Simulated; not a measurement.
# Sb4Yb4Pd4, a composed functional: a self-consistent calculation at fixed positions

Program: an electronic-structure code (development build), plane waves with its own PAW datasets. The cell is strained, with displaced atoms. It was generated, and needn't be a real material.

## Input

Lengths are in Å, energies in eV and positions fractional. Keys for the starting density, mixing and convergence are left out.

```yaml
crystal:
  lattice:
    - [7.209671, -0.029287, 0.030988]
    - [-0.018498, 4.671174, 0.025493]
    - [0.033542, 0.043688, 7.877707]
  atoms:
    - { symbol: Sb, position: [0.293271, 0.252572, 0.399856] }
    - { symbol: Sb, position: [0.201465, 0.733625, 0.911923] }
    - { symbol: Sb, position: [0.794387, 0.253671, 0.10235] }
    - { symbol: Sb, position: [0.715827, 0.753126, 0.607911] }
    - { symbol: Yb, position: [0.993626, 0.244183, 0.705739] }
    - { symbol: Yb, position: [0.506167, 0.725882, 0.21374] }
    - { symbol: Yb, position: [0.503733, 0.246252, 0.797921] }
    - { symbol: Yb, position: [0.016183, 0.765067, 0.281348] }
    - { symbol: Pd, position: [0.187713, 0.259972, 0.074407] }
    - { symbol: Pd, position: [0.323838, 0.766377, 0.573227] }
    - { symbol: Pd, position: [0.693267, 0.232492, 0.413833] }
    - { symbol: Pd, position: [0.823479, 0.760866, 0.915593] }
kpoints:
  mp_grid: { grid: [3, 4, 3], shift: [0.0, 0.5, 0.0] }
magnetization:
  spin_polarized: false
scf:
  occupations: { method: fermi_dirac }
  lower_state_search: standard
hamiltonian:
  pseudopotentials: { kind: paw }
  xc: { exchange: r2scan, correlation: pbe }
basis:
  ecutwfc: 500
```

## Result

- Free energy: -109162.8712 eV per cell, -9096.9059 eV per atom (its zero depends on the PAW datasets)
- Energy extrapolated to zero smearing: -109162.6153 eV per cell
- Valence electrons: 228
- k-points at the start of the run: 18
- Spin: not polarised

Electrons near each atom are the smooth valence density's integral over a sphere (radii in Å: Sb 1.40, Yb 1.40, Pd 1.40). The spheres may overlap, only waves up to 11 Å⁻¹ are summed, and the values aren't ionic charges.

| Atom | Electrons |
|---|---|
| Sb 1 | 13.30 |
| Sb 2 | 13.31 |
| Sb 3 | 13.32 |
| Sb 4 | 13.31 |
| Yb 5 | 22.00 |
| Yb 6 | 22.01 |
| Yb 7 | 21.98 |
| Yb 8 | 22.01 |
| Pd 9 | 17.47 |
| Pd 10 | 17.37 |
| Pd 11 | 17.41 |
| Pd 12 | 17.46 |

Long-wave Fourier components of the smooth valence density, as its integral over the cell times exp(-iG·r), in electrons:

| h k l | d, Å | Re | Im |
|---|---|---|---|
| 0 0 1 | 7.877 | 2.06 | -1.62 |
| 1 0 0 | 7.209 | 1.66 | 0.53 |
| 1 0 1 | 5.341 | 8.62 | 0.20 |
| 1 0 -1 | 5.295 | 15.9 | -1.48 |
| 0 1 0 | 4.671 | 1.90 | -0.35 |
| 0 1 1 | 4.037 | 15.8 | 2.63 |
| 0 1 -1 | 3.998 | -25.4 | -2.71 |
| 0 0 2 | 3.939 | -22.2 | 0.86 |
| 1 -1 0 | 3.935 | 1.25 | 2.32 |
| 1 1 0 | 3.906 | 5.52 | 3.18 |
| 2 0 0 | 3.605 | 1.33 | -0.69 |
| 1 -1 -1 | 3.526 | 11.2 | -1.75 |
| 1 1 1 | 3.519 | -10.4 | -0.59 |
| 1 -1 1 | 3.513 | 12.2 | -3.87 |

This state isn't known to be the ground state.
